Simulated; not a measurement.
# Si8Li4La4, a composed functional: a self-consistent calculation at fixed positions

Program: an electronic-structure code (development build), plane waves with its own PAW datasets. The cell is a known structure type with other elements put in, then strained and with its atoms displaced. It was generated, and needn't be a real material.

## Input

Lengths are in Å, energies in eV and positions fractional. Keys for the starting density, mixing and convergence are left out.

```yaml
crystal:
  lattice:
    - [7.957233, 0.024305, -0.063034]
    - [0.011574, 3.916619, 0.058898]
    - [-0.08444, 0.165689, 11.126109]
  atoms:
    - { symbol: Si, position: [0.228584, 0.255244, 0.424401] }
    - { symbol: Si, position: [0.267879, 0.734498, 0.936319] }
    - { symbol: Si, position: [0.724128, 0.254492, 0.066387] }
    - { symbol: Si, position: [0.766477, 0.744012, 0.566251] }
    - { symbol: Li, position: [0.998079, 0.261127, 0.611423] }
    - { symbol: Li, position: [0.510892, 0.729789, 0.116028] }
    - { symbol: Li, position: [0.511466, 0.245589, 0.878936] }
    - { symbol: Li, position: [0.001707, 0.749779, 0.380249] }
    - { symbol: Si, position: [0.660476, 0.252871, 0.680484] }
    - { symbol: Si, position: [0.842351, 0.753406, 0.177263] }
    - { symbol: Si, position: [0.165437, 0.250745, 0.828643] }
    - { symbol: Si, position: [0.341138, 0.724163, 0.332823] }
    - { symbol: La, position: [0.14051, 0.258735, 0.142098] }
    - { symbol: La, position: [0.357799, 0.757265, 0.630588] }
    - { symbol: La, position: [0.644503, 0.262586, 0.366267] }
    - { symbol: La, position: [0.867323, 0.71687, 0.868453] }
kpoints:
  mp_grid: { grid: [3, 5, 2], shift: [0.5, 0.5, 0.0] }
magnetization:
  spin_polarized: false
scf:
  occupations: { method: cold, width: 0.0257 }
  lower_state_search: "off"
hamiltonian:
  pseudopotentials: { kind: paw }
  xc: { exchange: { pbe: 0.45, slater: 0.55 }, correlation: vwn5 }
basis:
  ecutwfc: 420
```

## Result

- Free energy: -30581.8574 eV per cell, -1911.3661 eV per atom (its zero depends on the PAW datasets)
- Energy extrapolated to zero smearing: -30581.8573 eV per cell
- Valence electrons: 88
- k-points at the start of the run: 16
- Spin: not polarised

Electrons near each atom are the smooth valence density's integral over a sphere (radii in Å: Si 1.40, Li 1.40, La 1.40). The spheres may overlap, only waves up to 11 Å⁻¹ are summed, and the values aren't ionic charges.

| Atom | Electrons |
|---|---|
| Si 1 | 3.44 |
| Si 2 | 3.33 |
| Si 3 | 3.32 |
| Si 4 | 3.32 |
| Li 5 | 2.72 |
| Li 6 | 2.77 |
| Li 7 | 2.77 |
| Li 8 | 2.79 |
| Si 9 | 3.33 |
| Si 10 | 3.35 |
| Si 11 | 3.36 |
| Si 12 | 3.44 |
| La 13 | 8.23 |
| La 14 | 8.21 |
| La 15 | 8.23 |
| La 16 | 8.23 |

Long-wave Fourier components of the smooth valence density, as the integral over the cell of the density times exp(-iG·r), in electrons:

| h k l | d, Å | Re | Im |
|---|---|---|---|
| 0 0 1 | 11.121 | -0.42 | -0.79 |
| 1 0 0 | 7.956 | 0.43 | 0.10 |
| 1 0 -1 | 6.519 | 8.63 | 0.73 |
| 1 0 1 | 6.423 | 8.25 | 0.05 |
| 0 0 2 | 5.561 | -1.88 | 0.72 |
| 1 0 -2 | 4.592 | 6.61 | -0.16 |
| 1 0 2 | 4.525 | -7.52 | 0.76 |
| 2 0 0 | 3.978 | -6.78 | -0.70 |
| 0 1 0 | 3.915 | -2.87 | -0.16 |
| 2 0 -1 | 3.764 | 12.1 | -0.89 |
| 0 1 1 | 3.728 | -7.72 | 0.17 |
| 2 0 1 | 3.727 | -10.8 | 0.02 |
| 0 0 3 | 3.707 | -0.37 | 0.89 |
| 0 1 -1 | 3.659 | 5.87 | -0.19 |

This state isn't known to be the ground state.
